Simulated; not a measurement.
# Ca4H4Br4, r2SCAN: a self-consistent calculation at fixed positions

Program: an electronic-structure code (development build), plane waves with its own PAW datasets. The cell is strained, with displaced atoms. It was generated, and needn't be a real material.

## Input

Lengths are in Å, energies in eV and positions fractional. Keys for the starting density, mixing and convergence are left out.

```yaml
crystal:
  lattice:
    - [7.607523, -0.047609, 0.023802]
    - [-0.023805, 3.819944, 0.028436]
    - [3.828165, 0.034505, 7.839051]
  atoms:
    - { symbol: Ca, position: [0.43885, 0.49467, 0.151108] }
    - { symbol: Ca, position: [0.946894, 0.472143, 0.115629] }
    - { symbol: Ca, position: [0.336312, 0.022298, 0.873061] }
    - { symbol: Ca, position: [0.820908, 0.958073, 0.859142] }
    - { symbol: H, position: [0.998178, 0.00043, 0.986063] }
    - { symbol: H, position: [0.478902, 0.966826, 0.990339] }
    - { symbol: H, position: [0.264945, 0.545991, 0.989467] }
    - { symbol: H, position: [0.759473, 0.555661, 0.024149] }
    - { symbol: Br, position: [0.122361, 0.561401, 0.713628] }
    - { symbol: Br, position: [0.666862, 0.510719, 0.682556] }
    - { symbol: Br, position: [0.048364, 0.037514, 0.347887] }
    - { symbol: Br, position: [0.569755, 0.970342, 0.337141] }
kpoints:
  mp_grid: { grid: [3, 5, 3], shift: [0.0, 0.0, 0.5] }
magnetization:
  spin_polarized: false
scf:
  occupations: { method: fermi_dirac }
  lower_state_search: "off"
hamiltonian:
  pseudopotentials: { kind: paw }
  xc: r2scan
basis:
  ecutwfc: 500
```

## Result

- Free energy: -18538.0693 eV per cell, -1544.8391 eV per atom (its zero depends on the PAW datasets)
- Energy extrapolated to zero smearing: -18538.0693 eV per cell
- Valence electrons: 72
- k-points at the start of the run: 23
- Spin: not polarised

Electrons near each atom are the smooth valence density's integral over a sphere (radii in Å: Ca 1.40, H 0.66, Br 1.40). The spheres may overlap, only waves up to 11 Å⁻¹ are summed, and the values aren't ionic charges.

| Atom | Electrons |
|---|---|
| Ca 1 | 8.42 |
| Ca 2 | 8.54 |
| Ca 3 | 8.61 |
| Ca 4 | 8.60 |
| H 5 | 0.73 |
| H 6 | 0.75 |
| H 7 | 0.73 |
| H 8 | 0.75 |
| Br 9 | 6.20 |
| Br 10 | 6.16 |
| Br 11 | 6.11 |
| Br 12 | 6.13 |

Long-wave Fourier components of the smooth valence density, as its integral over the cell times exp(-iG·r), in electrons:

| h k l | d, Å | Re | Im |
|---|---|---|---|
| 0 0 1 | 7.826 | 16.8 | 1.48 |
| 1 0 1 | 6.859 | -0.79 | 0.61 |
| 1 0 0 | 6.825 | 1.05 | 1.65 |
| 1 0 2 | 4.316 | 2.52 | -0.75 |
| 1 0 -1 | 4.290 | 1.39 | -2.97 |
| 0 0 2 | 3.913 | -9.07 | 3.21 |
| 0 1 0 | 3.819 | 0.04 | 1.86 |
| 2 0 1 | 3.804 | 0.24 | -0.27 |
| 0 1 1 | 3.453 | -4.88 | 5.74 |
| 2 0 2 | 3.429 | -2.90 | -3.33 |
| 0 1 -1 | 3.412 | 1.56 | -5.80 |
| 2 0 0 | 3.412 | 6.14 | 7.32 |
| 1 -1 0 | 3.358 | 0.74 | 0.43 |
| 1 -1 1 | 3.344 | 3.41 | -1.50 |

This state isn't known to be the ground state.
